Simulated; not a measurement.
# Ba2Sn2Ag4S8, r2SCAN: a self-consistent calculation at fixed positions

Program: an electronic-structure code (development build), plane waves with its own PAW datasets. The cell is a slab in vacuum. It was generated, and needn't be a real material.

## Input

Lengths are in Å, energies in eV and positions fractional. Keys for the starting density, mixing and convergence are left out.

```yaml
crystal:
  lattice:
    - [6.159359, 0.0, 0.0]
    - [-1.472698, -6.146951, 0.0]
    - [0.0, 0.0, 25.25409329]
  atoms:
    - { symbol: Ba, position: [0.439695, 0.619059, 0.45845313] }
    - { symbol: Ba, position: [0.98744, 0.133759, 0.66119611] }
    - { symbol: Sn, position: [0.938463, 0.117037, 0.45848587] }
    - { symbol: Sn, position: [0.487866, 0.643556, 0.66109087] }
    - { symbol: Ag, position: [0.87413, 0.568951, 0.35836242] }
    - { symbol: Ag, position: [0.41355, 0.079842, 0.56029234] }
    - { symbol: Ag, position: [0.456325, 0.156038, 0.35920666] }
    - { symbol: Ag, position: [0.013745, 0.673585, 0.5595853] }
    - { symbol: S, position: [0.243248, 0.425127, 0.3365791] }
    - { symbol: S, position: [0.797283, 0.968318, 0.53745275] }
    - { symbol: S, position: [0.298382, 0.087611, 0.46067559] }
    - { symbol: S, position: [0.858015, 0.602507, 0.6634209] }
    - { symbol: S, position: [0.905745, 0.475768, 0.45566006] }
    - { symbol: S, position: [0.461836, 0.005979, 0.65673561] }
    - { symbol: S, position: [0.754458, 0.946774, 0.37853289] }
    - { symbol: S, position: [0.290931, 0.466302, 0.57924907] }
kpoints:
  mp_grid: { grid: [3, 3, 1], shift: [0.0, 0.0, 0.0] }
magnetization:
  spin_polarized: false
scf:
  occupations: { method: fermi_dirac }
  lower_state_search: "off"
hamiltonian:
  pseudopotentials: { kind: paw }
  xc: r2scan
efield:
  axis: 3
  dipole_correction: true
  amplitude: 0.125
basis:
  ecutwfc: 500
```

## Result

- Free energy: -61678.5936 eV per cell, -3854.9121 eV per atom (its zero depends on the PAW datasets)
- Energy extrapolated to zero smearing: -61678.4432 eV per cell
- Valence electrons: 172
- k-points at the start of the run: 5
- Spin: not polarised

Electrons near each atom are the smooth valence density's integral over a sphere (radii in Å: Ba 1.40, Sn 1.40, Ag 1.40, S 1.32). The spheres may overlap, only waves up to 11 Å⁻¹ are summed, and the values aren't ionic charges.

| Atom | Electrons |
|---|---|
| Ba 1 | 7.34 |
| Ba 2 | 7.32 |
| Sn 3 | 12.59 |
| Sn 4 | 12.34 |
| Ag 5 | 17.87 |
| Ag 6 | 17.98 |
| Ag 7 | 17.95 |
| Ag 8 | 17.98 |
| S 9 | 5.12 |
| S 10 | 5.44 |
| S 11 | 5.45 |
| S 12 | 5.33 |
| S 13 | 5.42 |
| S 14 | 5.41 |
| S 15 | 5.30 |
| S 16 | 5.35 |

Long-wave Fourier components of the smooth valence density, as its integral over the cell times exp(-iG·r), in electrons:

| h k l | d, Å | Re | Im |
|---|---|---|---|
| 0 0 1 | 25.254 | -130 | 0.45 |
| 0 0 2 | 12.627 | 40.0 | 0.56 |
| 0 0 3 | 8.418 | 30.2 | 1.42 |
| 0 0 4 | 6.314 | -39.9 | -11.5 |
| 0 1 0 | 6.147 | 2.40 | -0.35 |
| 1 0 0 | 5.990 | -1.06 | -0.80 |
| 0 1 1 | 5.973 | -22.2 | 5.17 |
| 0 1 -1 | 5.973 | 9.49 | -3.99 |
| 1 0 1 | 5.828 | 4.86 | -1.11 |
| 1 0 -1 | 5.828 | -10.8 | 6.09 |
| 0 1 2 | 5.527 | 34.0 | -6.34 |
| 0 1 -2 | 5.527 | -6.41 | 4.68 |
| 1 0 2 | 5.412 | -3.14 | -1.84 |
| 1 0 -2 | 5.412 | 25.7 | -10.4 |

This state isn't known to be the ground state.
